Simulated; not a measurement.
# Pd2Si2Nd, PBE with spin-orbit coupling: a self-consistent calculation at fixed positions

Program: an electronic-structure code (development build), plane waves with its own PAW datasets. The cell is a known structure type with other elements put in, then strained and with its atoms displaced. It was generated, and needn't be a real material.

## Input

Lengths are in Å, energies in eV and positions fractional. Keys for the starting density, mixing and convergence are left out.

```yaml
crystal:
  lattice:
    - [-0.042123, 4.169062, 0.0066]
    - [4.187991, -0.042123, 0.000848]
    - [2.071929, 2.055651, -4.958455]
  atoms:
    - { symbol: Pd, position: [0.765229, 0.244234, 0.517229], spin: 1, spin_axis: [0.3601, 0.35728, -0.86179] }
    - { symbol: Pd, position: [0.218464, 0.769252, 0.487795], spin: -1, spin_axis: [0.3601, 0.35728, -0.86179] }
    - { symbol: Si, position: [0.348293, 0.35535, 0.285527] }
    - { symbol: Si, position: [0.648979, 0.745326, 0.696083] }
    - { symbol: Nd, position: [0.079525, 0.006657, 0.978588], spin: 3, spin_axis: [0.3601, 0.35728, -0.86179] }
kpoints:
  mp_grid: { grid: [5, 5, 4], shift: [0.5, 0.5, 0.5] }
magnetization:
  noncollinear: true
  spin_orbit: true
scf:
  occupations: { method: fermi_dirac }
hamiltonian:
  pseudopotentials: { kind: paw_fr }
  xc: pbe
basis:
  ecutwfc: 420
```

## Result

- Free energy: -22561.2172 eV per cell, -4512.2434 eV per atom (its zero depends on the PAW datasets)
- Energy extrapolated to zero smearing: -22561.1404 eV per cell
- Valence electrons: 58
- k-points at the start of the run: 100
- Spin: spinor wavefunctions
- Total spin moment of the cell: about (-1.0, -1.7, -2.6) μB

Electrons near each atom are the smooth valence density's integral over a sphere (radii in Å: Pd 1.40, Si 1.40, Nd 1.40). The spheres may overlap, only waves up to 11 Å⁻¹ are summed, and the values aren't ionic charges. The spin moments are the program's own, under a smooth weight round each atom that overlaps its neighbours', so an atom can show some of a neighbour's spin and they needn't add up to the total.

| Atom | Electrons | Spin moment (x, y, z), μB |
|---|---|---|
| Pd 1 | 18.01 | 0.00, 0.00, -0.01 |
| Pd 2 | 17.84 | 0.00, 0.00, -0.01 |
| Si 3 | 3.85 | 0.00, 0.00, 0.00 |
| Si 4 | 4.68 | 0.00, 0.00, 0.00 |
| Nd 5 | 11.58 | -0.88, -1.48, -2.31 |

Long-wave Fourier components of the smooth valence density, as its integral over the cell times exp(-iG·r), in electrons:

| h k l | d, Å | Re | Im |
|---|---|---|---|
| 0 0 1 | 4.962 | -21.5 | 1.79 |
| 0 1 0 | 3.859 | 9.55 | -0.03 |
| 0 1 1 | 3.857 | 5.92 | 1.58 |
| 1 0 0 | 3.848 | 9.29 | -3.95 |
| 1 0 1 | 3.839 | -0.85 | -3.47 |
| 1 -1 0 | 2.984 | -14.8 | -4.28 |
| 1 1 1 | 2.925 | -14.9 | -2.88 |
| 0 1 -1 | 2.596 | 2.91 | -1.34 |
| 1 0 -1 | 2.595 | 4.41 | -3.31 |
| 0 1 2 | 2.595 | 4.03 | 1.13 |
| 1 0 2 | 2.587 | 13.0 | -0.93 |
| 1 -1 -1 | 2.560 | 24.2 | -0.74 |
| 1 -1 1 | 2.555 | 23.3 | -0.46 |
| 1 1 0 | 2.522 | 23.5 | -2.18 |

This state isn't known to be the ground state. An open f shell has many self-consistent states, and a run often ends in a higher one.
